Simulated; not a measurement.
# Bi2Hg3Cl8S2, PBEsol: a self-consistent calculation at fixed positions

Program: an electronic-structure code (development build), plane waves with its own PAW datasets. The cell is disordered. It was generated, and needn't be a real material.

## Input

Lengths are in Å, energies in eV and positions fractional. Keys for the starting density, mixing and convergence are left out.

```yaml
crystal:
  lattice:
    - [6.075141, -0.904566, 1.261972]
    - [0.876469, 7.540267, 0.280684]
    - [0.213832, -0.70957, 8.646201]
  atoms:
    - { symbol: Bi, position: [0.426272, 0.338317, 0.237637] }
    - { symbol: Bi, position: [0.000427, 0.540141, 0.582145] }
    - { symbol: Hg, position: [0.877416, 0.194543, 0.358043] }
    - { symbol: Hg, position: [0.977764, 0.039753, 0.731462] }
    - { symbol: Hg, position: [0.481716, 0.384005, 0.618584] }
    - { symbol: Cl, position: [0.955234, 0.601587, 0.230953] }
    - { symbol: Cl, position: [0.673167, 0.92517, 0.119569] }
    - { symbol: Cl, position: [0.187279, 0.924537, 0.162484] }
    - { symbol: Cl, position: [0.348761, 0.993206, 0.436565] }
    - { symbol: Cl, position: [0.016371, 0.715284, 0.917123] }
    - { symbol: Cl, position: [0.071513, 0.264068, 0.009745] }
    - { symbol: Cl, position: [0.714531, 0.357244, 0.886095] }
    - { symbol: Cl, position: [0.715233, 0.851179, 0.518004] }
    - { symbol: S, position: [0.433012, 0.648393, 0.979068] }
    - { symbol: S, position: [0.440224, 0.052008, 0.869616] }
kpoints:
  mp_grid: { grid: [3, 3, 2], shift: [0.5, 0.5, 0.5] }
magnetization:
  spin_polarized: false
scf:
  occupations: { method: fermi_dirac }
  lower_state_search: "off"
hamiltonian:
  pseudopotentials: { kind: paw }
  xc: pbesol
basis:
  ecutwfc: 420
```

## Result

- Free energy: -75739.3931 eV per cell, -5049.2929 eV per atom (its zero depends on the PAW datasets)
- Energy extrapolated to zero smearing: -75739.1450 eV per cell
- Valence electrons: 158
- k-points at the start of the run: 9
- Spin: not polarised

Electrons near each atom are the smooth valence density's integral over a sphere (radii in Å: Bi 1.40, Hg 1.40, Cl 1.28, S 1.32). The spheres may overlap, only waves up to 11 Å⁻¹ are summed, and the values aren't ionic charges.

| Atom | Electrons |
|---|---|
| Bi 1 | 12.42 |
| Bi 2 | 12.47 |
| Hg 3 | 18.38 |
| Hg 4 | 18.31 |
| Hg 5 | 18.41 |
| Cl 6 | 6.02 |
| Cl 7 | 5.98 |
| Cl 8 | 5.98 |
| Cl 9 | 6.03 |
| Cl 10 | 5.99 |
| Cl 11 | 6.02 |
| Cl 12 | 6.03 |
| Cl 13 | 6.02 |
| S 14 | 4.74 |
| S 15 | 4.75 |

Long-wave Fourier components of the smooth valence density, as its integral over the cell times exp(-iG·r), in electrons:

| h k l | d, Å | Re | Im |
|---|---|---|---|
| 0 0 1 | 8.427 | -15.9 | 3.47 |
| 0 1 0 | 7.589 | 2.96 | -29.5 |
| 1 0 0 | 6.092 | 15.3 | 8.40 |
| 0 1 -1 | 5.745 | 11.4 | 14.4 |
| 1 0 1 | 5.603 | -3.04 | -2.99 |
| 0 1 1 | 5.538 | 1.74 | 11.6 |
| 1 -1 0 | 4.785 | 11.5 | -3.98 |
| 1 1 0 | 4.717 | 19.5 | 12.3 |
| 1 -1 1 | 4.592 | 5.30 | 13.4 |
| 1 0 -1 | 4.463 | -1.13 | -13.0 |
| 1 1 1 | 4.428 | -7.11 | 4.15 |
| 0 0 2 | 4.213 | -8.82 | -8.98 |
| 1 0 2 | 3.925 | -19.2 | 10.7 |
| 1 1 -1 | 3.862 | 1.11 | -16.4 |

This state isn't known to be the ground state.
